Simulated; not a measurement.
# Ga8Cl8Te8, a composed functional: a self-consistent calculation at fixed positions

Program: an electronic-structure code (development build), plane waves with its own PAW datasets. The cell is a slab in vacuum. It was generated, and needn't be a real material.

## Input

Lengths are in Å, energies in eV and positions fractional. Keys for the starting density, mixing and convergence are left out.

```yaml
crystal:
  lattice:
    - [6.926891, 0.0, 0.0]
    - [-0.000174, -14.043744, 0.0]
    - [0.0, 0.0, 22.90250769]
  atoms:
    - { symbol: Ga, position: [0.280495, 0.315732, 0.48441316] }
    - { symbol: Ga, position: [0.603025, 0.319519, 0.61902366] }
    - { symbol: Ga, position: [0.290739, 0.673855, 0.47793081] }
    - { symbol: Ga, position: [0.646048, 0.689407, 0.61350169] }
    - { symbol: Ga, position: [0.781082, 0.194074, 0.48464963] }
    - { symbol: Ga, position: [0.106595, 0.191556, 0.6228789] }
    - { symbol: Ga, position: [0.766779, 0.815302, 0.47652267] }
    - { symbol: Ga, position: [0.117252, 0.829385, 0.6288616] }
    - { symbol: Cl, position: [0.776205, 0.428045, 0.3711384] }
    - { symbol: Cl, position: [0.085634, 0.42857, 0.52370847] }
    - { symbol: Cl, position: [0.455442, 0.565962, 0.4486527] }
    - { symbol: Cl, position: [0.797331, 0.569125, 0.57945908] }
    - { symbol: Cl, position: [0.262126, 0.075778, 0.38452874] }
    - { symbol: Cl, position: [0.634601, 0.068527, 0.52893218] }
    - { symbol: Cl, position: [0.976275, 0.930363, 0.43665906] }
    - { symbol: Cl, position: [0.269534, 0.917936, 0.58306564] }
    - { symbol: Te, position: [0.793037, 0.161798, 0.37290125] }
    - { symbol: Te, position: [0.12806, 0.157565, 0.52222938] }
    - { symbol: Te, position: [0.443656, 0.840285, 0.44114971] }
    - { symbol: Te, position: [0.78759, 0.833928, 0.58003729] }
    - { symbol: Te, position: [0.266778, 0.35126, 0.37180204] }
    - { symbol: Te, position: [0.613165, 0.333722, 0.52008742] }
    - { symbol: Te, position: [0.943624, 0.657154, 0.44814314] }
    - { symbol: Te, position: [0.257561, 0.653792, 0.58819553] }
kpoints:
  mp_grid: { grid: [3, 2, 1], shift: [0.5, 0.0, 0.0] }
magnetization:
  spin_polarized: false
scf:
  occupations: { method: fermi_dirac }
  lower_state_search: "off"
hamiltonian:
  pseudopotentials: { kind: paw }
  xc: { exchange: slater, correlation: lda }
efield:
  axis: 3
  dipole_correction: true
basis:
  ecutwfc: 420
```

## Result

- Free energy: -92624.0258 eV per cell, -3859.3344 eV per atom (its zero depends on the PAW datasets)
- Energy extrapolated to zero smearing: -92623.7576 eV per cell
- Valence electrons: 288
- k-points at the start of the run: 4
- Spin: not polarised

Electrons near each atom are the smooth valence density's integral over a sphere (radii in Å: Ga 1.40, Cl 1.28, Te 1.40). The spheres may overlap, only waves up to 11 Å⁻¹ are summed, and the values aren't ionic charges.

| Atom | Electrons |
|---|---|
| Ga 1 | 12.21 |
| Ga 2 | 11.92 |
| Ga 3 | 12.53 |
| Ga 4 | 12.20 |
| Ga 5 | 12.25 |
| Ga 6 | 11.84 |
| Ga 7 | 12.37 |
| Ga 8 | 12.45 |
| Cl 9 | 5.97 |
| Cl 10 | 6.16 |
| Cl 11 | 6.30 |
| Cl 12 | 6.20 |
| Cl 13 | 5.97 |
| Cl 14 | 6.16 |
| Cl 15 | 6.10 |
| Cl 16 | 6.37 |
| Te 17 | 13.85 |
| Te 18 | 14.29 |
| Te 19 | 14.09 |
| Te 20 | 14.36 |
| Te 21 | 13.84 |
| Te 22 | 14.46 |
| Te 23 | 14.11 |
| Te 24 | 14.10 |

Long-wave Fourier components of the smooth valence density, as its integral over the cell times exp(-iG·r), in electrons:

| h k l | d, Å | Re | Im |
|---|---|---|---|
| 0 0 1 | 22.902 | -248 | 10.3 |
| 0 1 0 | 14.044 | -2.85 | -0.97 |
| 0 1 1 | 11.972 | -19.3 | -1.57 |
| 0 1 -1 | 11.972 | 24.6 | -3.59 |
| 0 0 2 | 11.451 | 148 | -16.0 |
| 0 1 2 | 8.875 | 24.6 | 8.20 |
| 0 1 -2 | 8.875 | -29.1 | 8.88 |
| 0 0 3 | 7.634 | -42.2 | 13.2 |
| 0 2 0 | 7.022 | -79.5 | 2.78 |
| 1 0 0 | 6.927 | 6.76 | 0.12 |
| 0 2 1 | 6.713 | 68.6 | -18.2 |
| 0 2 -1 | 6.713 | 67.9 | 16.3 |
| 0 1 3 | 6.707 | -7.44 | -8.90 |
| 0 1 -3 | 6.707 | 11.6 | -5.44 |

This state isn't known to be the ground state.
